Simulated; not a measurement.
# B2Ag2Sr, PBE: a self-consistent calculation at fixed positions

Program: an electronic-structure code (development build), plane waves with its own PAW datasets. The cell is a known structure type with other elements put in, at an estimated volume. It was generated, and needn't be a real material.

## Input

Lengths are in Å, energies in eV and positions fractional. Keys for the starting density, mixing and convergence are left out.

```yaml
crystal:
  lattice:
    - [0.0, 4.117491, 0.0]
    - [4.117491, 0.0, 0.0]
    - [2.058745, 2.058745, -5.019638]
  atoms:
    - { symbol: B, position: [0.386, 0.386, 0.228] }
    - { symbol: B, position: [0.614, 0.614, 0.772] }
    - { symbol: Ag, position: [0.75, 0.25, 0.5] }
    - { symbol: Ag, position: [0.25, 0.75, 0.5] }
    - { symbol: Sr, position: [0.0, 0.0, 0.0] }
kpoints:
  mp_grid: { grid: [5, 5, 4], shift: [0.0, 0.0, 0.0] }
magnetization:
  spin_polarized: false
scf:
  occupations: { method: fermi_dirac, width: 0.0586 }
  lower_state_search: "off"
hamiltonian:
  pseudopotentials: { kind: paw }
  xc: pbe
basis:
  ecutwfc: 420
```

## Result

- Free energy: -19034.6365 eV per cell, -3806.9273 eV per atom (its zero depends on the PAW datasets)
- Energy extrapolated to zero smearing: -19034.6217 eV per cell
- Valence electrons: 54
- k-points at the start of the run: 33
- Spin: not polarised

Electrons near each atom are the smooth valence density's integral over a sphere (radii in Å: B 1.15, Ag 1.40, Sr 1.40). The spheres may overlap, only waves up to 11 Å⁻¹ are summed, and the values aren't ionic charges.

| Atom | Electrons |
|---|---|
| B 1 | 2.36 |
| B 2 | 2.36 |
| Ag 3 | 18.18 |
| Ag 4 | 18.18 |
| Sr 5 | 8.09 |

Long-wave Fourier components of the smooth valence density, as its integral over the cell times exp(-iG·r), in electrons:

| h k l | d, Å | Re | Im |
|---|---|---|---|
| 0 0 1 | 5.020 | -24.5 | 0.00 |
| 0 1 0 | 3.809 | 3.16 | 0.00 |
| 0 1 1 | 3.809 | 3.16 | 0.00 |
| 1 0 0 | 3.809 | 3.16 | 0.00 |
| 1 0 1 | 3.809 | 3.16 | 0.00 |
| 1 1 1 | 2.912 | -17.7 | 0.00 |
| 1 -1 0 | 2.912 | -17.7 | 0.00 |
| 1 0 2 | 2.597 | 4.85 | 0.00 |
| 0 1 2 | 2.597 | 4.85 | 0.00 |
| 0 1 -1 | 2.597 | 4.85 | 0.00 |
| 1 0 -1 | 2.597 | 4.85 | 0.00 |
| 1 1 0 | 2.518 | 25.6 | 0.00 |
| 1 1 2 | 2.518 | 25.6 | 0.00 |
| 1 -1 1 | 2.518 | 25.6 | 0.00 |

This state isn't known to be the ground state.
